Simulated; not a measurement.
# SmPd2, a composed functional: a self-consistent calculation at fixed positions

Program: an electronic-structure code (development build), plane waves with its own PAW datasets. The cell is a known structure type with other elements put in, at an estimated volume. It was generated, and needn't be a real material.

## Input

Lengths are in Å, energies in eV and positions fractional. Keys for the starting density, mixing and convergence are left out.

```yaml
crystal:
  lattice:
    - [2.26424, 3.921776, 0.0]
    - [-2.26424, 3.921776, 0.0]
    - [0.0, 0.0, 3.26352]
  atoms:
    - { symbol: Sm, position: [0.0, 0.0, 0.0] }
    - { symbol: Pd, position: [0.3333, 0.3334, 0.5] }
    - { symbol: Pd, position: [0.6666, 0.6667, 0.5] }
kpoints:
  mp_grid: { grid: [5, 5, 6], shift: [0.0, 0.0, 0.5] }
magnetization:
  spin_polarized: false
scf:
  occupations: { method: fermi_dirac }
  lower_state_search: "off"
hamiltonian:
  pseudopotentials: { kind: paw }
  xc: { exchange: rpbe, correlation: pbe }
basis:
  ecutwfc: 420
```

## Result

- Free energy: -22213.4919 eV per cell, -7404.4973 eV per atom (its zero depends on the PAW datasets)
- Energy extrapolated to zero smearing: -22213.1204 eV per cell
- Valence electrons: 52
- k-points at the start of the run: 27
- Spin: not polarised

Electrons near each atom are the smooth valence density's integral over a sphere (radii in Å: Sm 1.40, Pd 1.40). The spheres may overlap, only waves up to 11 Å⁻¹ are summed, and the values aren't ionic charges.

| Atom | Electrons |
|---|---|
| Sm 1 | 13.75 |
| Pd 2 | 17.39 |
| Pd 3 | 17.39 |

Long-wave Fourier components of the smooth valence density, as its integral over the cell times exp(-iG·r), in electrons:

| h k l | d, Å | Re | Im |
|---|---|---|---|
| 0 1 0 | 3.922 | -3.09 | 0.00 |
| 1 0 0 | 3.922 | -3.09 | 0.00 |
| 1 1 0 | 3.922 | -3.08 | 0.00 |
| 0 0 1 | 3.264 | -15.4 | 0.00 |
| 0 1 1 | 2.509 | 17.0 | 0.00 |
| 0 1 -1 | 2.509 | 17.0 | 0.00 |
| 1 0 1 | 2.509 | 17.0 | 0.00 |
| 1 0 -1 | 2.509 | 17.0 | 0.00 |
| 1 1 1 | 2.509 | 17.0 | 0.00 |
| 1 1 -1 | 2.509 | 17.0 | 0.00 |
| 1 -1 0 | 2.264 | 23.7 | 0.01 |
| 1 2 0 | 2.264 | 23.7 | -0.01 |
| 2 1 0 | 2.264 | 23.7 | 0.01 |
| 0 2 0 | 1.961 | -2.30 | 0.00 |

This state isn't known to be the ground state.
